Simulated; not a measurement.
# PdCs2Br6, PBE: a self-consistent calculation at fixed positions

Program: an electronic-structure code (development build), plane waves with its own PAW datasets. The cell is a slab in vacuum. It was generated, and needn't be a real material.

## Input

Lengths are in Å, energies in eV and positions fractional. Keys for the starting density, mixing and convergence are left out.

```yaml
crystal:
  lattice:
    - [6.998575, 0.0, 0.0]
    - [-3.42383, -6.211704, 0.0]
    - [0.0, 0.0, 18.662732]
  atoms:
    - { symbol: Pd, position: [0.139429, 0.831618, 0.15382] }
    - { symbol: Cs, position: [0.475626, 0.474251, 0.230629] }
    - { symbol: Cs, position: [0.802635, 0.126453, 0.076766] }
    - { symbol: Br, position: [0.461431, 0.971279, 0.239228] }
    - { symbol: Br, position: [0.013804, 0.975384, 0.231101] }
    - { symbol: Br, position: [0.843627, 0.674096, 0.087368] }
    - { symbol: Br, position: [0.34274, 0.662453, 0.085947] }
    - { symbol: Br, position: [0.340224, 0.155017, 0.086352] }
    - { symbol: Br, position: [0.964714, 0.487572, 0.240462] }
kpoints:
  mp_grid: { grid: [3, 3, 1], shift: [0.0, 0.5, 0.0] }
magnetization:
  spin_polarized: true
scf:
  occupations: { method: fermi_dirac }
hamiltonian:
  pseudopotentials: { kind: paw }
  xc: pbe
basis:
  ecutwfc: 420
```

## Result

- Free energy: -35020.1711 eV per cell, -3891.1301 eV per atom (its zero depends on the PAW datasets)
- Energy extrapolated to zero smearing: -35020.1561 eV per cell
- Valence electrons: 78
- k-points at the start of the run: 5
- Spin: collinear, with every site's spin moment under 0.01 μB

Electrons near each atom are the smooth valence density's integral over a sphere (radii in Å: Pd 1.40, Cs 1.40, Br 1.40). The spheres may overlap, only waves up to 11 Å⁻¹ are summed, and the values aren't ionic charges.

| Atom | Electrons |
|---|---|
| Pd 1 | 17.75 |
| Cs 2 | 6.72 |
| Cs 3 | 6.71 |
| Br 4 | 6.06 |
| Br 5 | 6.32 |
| Br 6 | 6.31 |
| Br 7 | 6.08 |
| Br 8 | 6.13 |
| Br 9 | 6.01 |

Long-wave Fourier components of the smooth valence density, as its integral over the cell times exp(-iG·r), in electrons:

| h k l | d, Å | Re | Im |
|---|---|---|---|
| 0 0 1 | 18.663 | 38.1 | -58.4 |
| 0 0 2 | 9.331 | -19.3 | -44.5 |
| 0 0 3 | 6.221 | -22.3 | -4.74 |
| 0 1 0 | 6.212 | 9.05 | 14.9 |
| 1 0 0 | 6.129 | 8.42 | -12.5 |
| 1 -1 0 | 6.066 | -5.29 | -16.5 |
| 0 1 1 | 5.894 | 18.5 | 1.85 |
| 0 1 -1 | 5.894 | -5.90 | 14.4 |
| 1 0 1 | 5.823 | -6.23 | -12.7 |
| 1 0 -1 | 5.823 | 15.9 | 1.13 |
| 1 -1 1 | 5.769 | -17.3 | -3.63 |
| 1 -1 -1 | 5.769 | 11.6 | -11.6 |
| 0 1 2 | 5.171 | 12.6 | -13.5 |
| 0 1 -2 | 5.171 | -13.5 | 3.08 |

This state isn't known to be the ground state.
